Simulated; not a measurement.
# Ti2Ca2Ge2, a composed functional: a self-consistent calculation at fixed positions

Program: an electronic-structure code (development build), plane waves with its own PAW datasets. The cell is a known structure type with other elements put in, then strained and with its atoms displaced. It was generated, and needn't be a real material.

## Input

Lengths are in Å, energies in eV and positions fractional. Keys for the starting density, mixing and convergence are left out.

```yaml
crystal:
  lattice:
    - [4.063203, 0.021916, 0.016416]
    - [0.021916, 4.026905, 0.038195]
    - [0.031388, 0.073031, 7.624627]
  atoms:
    - { symbol: Ti, position: [0.784506, 0.270671, 0.000797], spin: 1.0 }
    - { symbol: Ti, position: [0.251246, 0.703437, 0.002145], spin: 1.0 }
    - { symbol: Ca, position: [0.274944, 0.240686, 0.678894] }
    - { symbol: Ca, position: [0.710011, 0.727733, 0.356516] }
    - { symbol: Ge, position: [0.294012, 0.235267, 0.237769] }
    - { symbol: Ge, position: [0.748614, 0.785459, 0.757772] }
kpoints:
  mp_grid: { grid: [5, 5, 3], shift: [0.0, 0.5, 0.0] }
magnetization:
  spin_polarized: true
scf:
  occupations: { method: fermi_dirac }
hamiltonian:
  pseudopotentials: { kind: paw }
  xc: { exchange: { b88: 0.37, pbe: 0.63 }, correlation: lyp }
basis:
  ecutwfc: 420
```

## Result

- Free energy: -17243.9374 eV per cell, -2873.9896 eV per atom (its zero depends on the PAW datasets)
- Energy extrapolated to zero smearing: -17243.8394 eV per cell
- Valence electrons: 72
- k-points at the start of the run: 38
- Spin: collinear
- Total spin moment of the cell: about 1.6 μB

Electrons near each atom are the smooth valence density's integral over a sphere (radii in Å: Ti 1.40, Ca 1.40, Ge 1.40). The spheres may overlap, only waves up to 11 Å⁻¹ are summed, and the values aren't ionic charges. The spin moments are the program's own, from other spheres that don't overlap.

| Atom | Electrons | Spin moment, μB |
|---|---|---|
| Ti 1 | 10.95 | 0.54 |
| Ti 2 | 10.95 | 0.54 |
| Ca 3 | 8.64 | 0.02 |
| Ca 4 | 8.58 | 0.01 |
| Ge 5 | 13.20 | 0.00 |
| Ge 6 | 13.22 | 0.00 |

Long-wave Fourier components of the smooth valence density, as its integral over the cell times exp(-iG·r), in electrons:

| h k l | d, Å | Re | Im |
|---|---|---|---|
| 0 0 1 | 7.623 | 14.3 | 0.87 |
| 1 0 0 | 4.063 | -4.19 | 0.08 |
| 0 1 0 | 4.026 | -0.74 | -0.60 |
| 0 0 2 | 3.812 | -10.6 | 0.37 |
| 1 0 1 | 3.598 | -7.49 | 1.59 |
| 0 1 1 | 3.588 | -13.2 | 0.70 |
| 1 0 -1 | 3.574 | 13.4 | -4.78 |
| 0 1 -1 | 3.533 | 7.22 | -4.24 |
| 1 1 0 | 2.875 | -15.8 | 1.85 |
| 1 -1 0 | 2.845 | 15.0 | 0.89 |
| 0 1 2 | 2.795 | -17.1 | 1.17 |
| 1 0 2 | 2.791 | -6.51 | 1.24 |
| 1 0 -2 | 2.769 | 16.1 | 1.77 |
| 0 1 -2 | 2.742 | 5.42 | 2.73 |

This state isn't known to be the ground state.
